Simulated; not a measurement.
# Mg3Au3Gd3, r2SCAN: a self-consistent calculation at fixed positions

Program: an electronic-structure code (development build), plane waves with its own PAW datasets. The cell matches entry 1510159 of the Crystallography Open Database, at 0.985 times its volume per atom.

## Input

Lengths are in Å, energies in eV and positions fractional. Keys for the starting density, mixing and convergence are left out.

```yaml
crystal:
  lattice:
    - [7.52431562, 0.0, 0.0]
    - [-3.76215781, 6.51624834, 0.0]
    - [0.0, 0.0, 4.10599008]
  atoms:
    - { symbol: Mg, position: [0.754, 0.0, 0.5] }
    - { symbol: Mg, position: [0.246, 0.246, 0.5] }
    - { symbol: Mg, position: [0.0, 0.754, 0.5] }
    - { symbol: Au, position: [0.0, 0.0, 0.0] }
    - { symbol: Au, position: [0.3333, 0.6667, 0.5] }
    - { symbol: Au, position: [0.6667, 0.3333, 0.5] }
    - { symbol: Gd, position: [0.4125, 0.0, 0.0] }
    - { symbol: Gd, position: [0.5875, 0.5875, 0.0] }
    - { symbol: Gd, position: [0.0, 0.4125, 0.0] }
kpoints:
  mp_grid: { grid: [3, 3, 5], shift: [0.0, 0.0, 0.5] }
magnetization:
  spin_polarized: true
scf:
  occupations: { method: cold, width: 0.0234 }
hamiltonian:
  pseudopotentials: { kind: paw }
  xc: r2scan
basis:
  ecutwfc: 500
```

## Result

- Free energy: -73314.6254 eV per cell, -8146.0695 eV per atom (its zero depends on the PAW datasets)
- Energy extrapolated to zero smearing: -73314.6251 eV per cell
- Valence electrons: 141
- k-points at the start of the run: 12
- Spin: collinear
- Total spin moment of the cell: about 7.5 μB

Electrons near each atom are the smooth valence density's integral over a sphere (radii in Å: Mg 1.40, Au 1.40, Gd 1.40). The spheres may overlap, only waves up to 11 Å⁻¹ are summed, and the values aren't ionic charges. The spin moments are the program's own, from other spheres that don't overlap.

| Atom | Electrons | Spin moment, μB |
|---|---|---|
| Mg 1 | 9.05 | -0.01 |
| Mg 2 | 9.05 | 0.01 |
| Mg 3 | 9.05 | -0.01 |
| Au 4 | 18.02 | 0.00 |
| Au 5 | 17.99 | 0.01 |
| Au 6 | 17.99 | 0.01 |
| Gd 7 | 15.66 | 7.15 |
| Gd 8 | 15.66 | -7.16 |
| Gd 9 | 15.66 | 7.15 |

Long-wave Fourier components of the smooth valence density, as its integral over the cell times exp(-iG·r), in electrons:

| h k l | d, Å | Re | Im |
|---|---|---|---|
| 1 -1 0 | 6.516 | -1.49 | 0.00 |
| 0 1 0 | 6.516 | -1.46 | 0.00 |
| 1 0 0 | 6.516 | -1.46 | 0.00 |
| 0 0 1 | 4.106 | 0.03 | 0.00 |
| 1 -2 0 | 3.762 | 18.9 | -8.48 |
| 2 -1 0 | 3.762 | 18.9 | 8.48 |
| 1 1 0 | 3.762 | 18.9 | -8.49 |
| 1 -1 1 | 3.474 | 10.3 | 0.00 |
| 1 -1 -1 | 3.474 | 10.3 | 0.00 |
| 0 1 1 | 3.474 | 10.3 | 0.00 |
| 0 1 -1 | 3.474 | 10.3 | 0.00 |
| 1 0 1 | 3.474 | 10.3 | 0.00 |
| 1 0 -1 | 3.474 | 10.3 | 0.00 |
| 2 -2 0 | 3.258 | 13.8 | 0.00 |

This state isn't known to be the ground state.
